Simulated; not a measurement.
# F4K2Cu, PBE: a self-consistent calculation at fixed positions

Program: an electronic-structure code (development build), plane waves with its own PAW datasets. The cell matches entry 1527502 of the Crystallography Open Database, at 1.043 times its volume per atom.

## Input

Lengths are in Å, energies in eV and positions fractional. Keys for the starting density, mixing and convergence are left out.

```yaml
crystal:
  lattice:
    - [0.0, 4.205183, 0.0]
    - [4.205183, 0.0, 0.0]
    - [2.102591, 2.102591, -6.454302]
  atoms:
    - { symbol: F, position: [0.0, 0.5, 0.0] }
    - { symbol: F, position: [0.5, 0.0, 0.0] }
    - { symbol: K, position: [0.3569, 0.3569, 0.2862] }
    - { symbol: K, position: [0.6431, 0.6431, 0.7138] }
    - { symbol: Cu, position: [0.0, 0.0, 0.0] }
    - { symbol: F, position: [0.1523, 0.1523, 0.6954] }
    - { symbol: F, position: [0.8477, 0.8477, 0.3046] }
kpoints:
  mp_grid: { grid: [5, 5, 3], shift: [0.0, 0.0, 0.5] }
magnetization:
  spin_polarized: false
scf:
  occupations: { method: fermi_dirac, width: 0.0843 }
  lower_state_search: "off"
hamiltonian:
  pseudopotentials: { kind: paw }
  xc: pbe
basis:
  ecutwfc: 420
```

## Result

- Free energy: -12938.9273 eV per cell, -1848.4182 eV per atom (its zero depends on the PAW datasets)
- Energy extrapolated to zero smearing: -12938.8818 eV per cell
- Valence electrons: 65
- k-points at the start of the run: 24
- Spin: not polarised

Electrons near each atom are the smooth valence density's integral over a sphere (radii in Å: F 0.96, K 1.40, Cu 1.40). The spheres may overlap, only waves up to 11 Å⁻¹ are summed, and the values aren't ionic charges.

| Atom | Electrons |
|---|---|
| F 1 | 6.68 |
| F 2 | 6.68 |
| K 3 | 7.82 |
| K 4 | 7.82 |
| Cu 5 | 18.64 |
| F 6 | 6.67 |
| F 7 | 6.67 |

Long-wave Fourier components of the smooth valence density, as its integral over the cell times exp(-iG·r), in electrons:

| h k l | d, Å | Re | Im |
|---|---|---|---|
| 0 0 1 | 6.454 | 23.1 | 0.00 |
| 0 1 1 | 3.998 | 15.3 | 0.00 |
| 1 0 1 | 3.998 | 15.3 | 0.00 |
| 0 1 0 | 3.998 | 15.3 | 0.00 |
| 1 0 0 | 3.998 | 15.3 | 0.00 |
| 0 0 2 | 3.227 | 7.65 | 0.00 |
| 0 1 2 | 3.007 | 12.9 | 0.00 |
| 0 1 -1 | 3.007 | 12.9 | 0.00 |
| 1 0 2 | 3.007 | 12.9 | 0.00 |
| 1 0 -1 | 3.007 | 12.9 | 0.00 |
| 1 1 1 | 2.974 | 24.4 | 0.00 |
| 1 -1 0 | 2.974 | 24.4 | 0.00 |
| 1 1 0 | 2.701 | -2.23 | 0.00 |
| 1 1 2 | 2.701 | -2.23 | 0.00 |

This state isn't known to be the ground state.
